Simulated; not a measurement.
# B2O6Sr2Na2, a composed functional: a self-consistent calculation at fixed positions

Program: an electronic-structure code (development build), plane waves with its own PAW datasets. The cell is disordered. It was generated, and needn't be a real material.

## Input

Lengths are in Å, energies in eV and positions fractional. Keys for the starting density, mixing and convergence are left out.

```yaml
crystal:
  lattice:
    - [4.82684, -0.318635, -1.547339]
    - [-0.582371, 5.871721, 0.168139]
    - [4.082506, 0.420879, 4.690487]
  atoms:
    - { symbol: B, position: [0.096922, 0.126826, 0.114068] }
    - { symbol: B, position: [0.976771, 0.259825, 0.881407] }
    - { symbol: O, position: [0.912586, 0.676135, 0.836533] }
    - { symbol: O, position: [0.598378, 0.222728, 0.097551] }
    - { symbol: Sr, position: [0.712636, 0.54999, 0.320746] }
    - { symbol: Sr, position: [0.380295, 0.645517, 0.899539] }
    - { symbol: O, position: [0.221396, 0.297992, 0.568764] }
    - { symbol: O, position: [0.799395, 0.941144, 0.912775] }
    - { symbol: O, position: [0.201462, 0.45637, 0.327599] }
    - { symbol: O, position: [0.798298, 0.91704, 0.502687] }
    - { symbol: Na, position: [0.294734, 0.903354, 0.35904] }
    - { symbol: Na, position: [0.547762, 0.173664, 0.741872] }
kpoints:
  mp_grid: { grid: [4, 3, 3], shift: [0.0, 0.0, 0.5] }
magnetization:
  spin_polarized: false
scf:
  occupations: { method: fermi_dirac }
  lower_state_search: "off"
hamiltonian:
  pseudopotentials: { kind: paw }
  xc: { exchange: b88, correlation: none }
basis:
  ecutwfc: 420
```

## Result

- Free energy: -13629.8260 eV per cell, -1135.8188 eV per atom (its zero depends on the PAW datasets)
- Energy extrapolated to zero smearing: -13629.7649 eV per cell
- Valence electrons: 80
- k-points at the start of the run: 19
- Spin: not polarised

Electrons near each atom are the smooth valence density's integral over a sphere (radii in Å: B 1.15, O 0.95, Sr 1.40, Na 1.40). The spheres may overlap, only waves up to 11 Å⁻¹ are summed, and the values aren't ionic charges.

| Atom | Electrons |
|---|---|
| B 1 | 2.17 |
| B 2 | 2.50 |
| O 3 | 5.46 |
| O 4 | 5.49 |
| Sr 5 | 8.10 |
| Sr 6 | 8.09 |
| O 7 | 5.45 |
| O 8 | 5.43 |
| O 9 | 5.47 |
| O 10 | 5.47 |
| Na 11 | 8.35 |
| Na 12 | 8.45 |

Long-wave Fourier components of the smooth valence density, as its integral over the cell times exp(-iG·r), in electrons:

| h k l | d, Å | Re | Im |
|---|---|---|---|
| 0 1 0 | 5.795 | 1.42 | -0.55 |
| 0 0 1 | 5.715 | -0.33 | 1.26 |
| 1 0 0 | 4.594 | -6.17 | 1.80 |
| 1 0 1 | 4.582 | -7.88 | 6.94 |
| 0 1 1 | 4.282 | 0.84 | 5.49 |
| 1 -1 0 | 3.986 | 1.39 | -0.78 |
| 0 1 -1 | 3.885 | -2.94 | -4.01 |
| 1 -1 1 | 3.805 | -8.39 | 2.23 |
| 1 1 1 | 3.414 | -6.02 | 0.61 |
| 1 1 0 | 3.308 | -4.73 | 12.2 |
| 1 0 -1 | 3.038 | 4.28 | 7.91 |
| 1 0 2 | 3.027 | 7.56 | 4.39 |
| 1 -1 -1 | 2.910 | -1.62 | -1.07 |
| 0 2 0 | 2.897 | -1.08 | -0.83 |

This state isn't known to be the ground state.
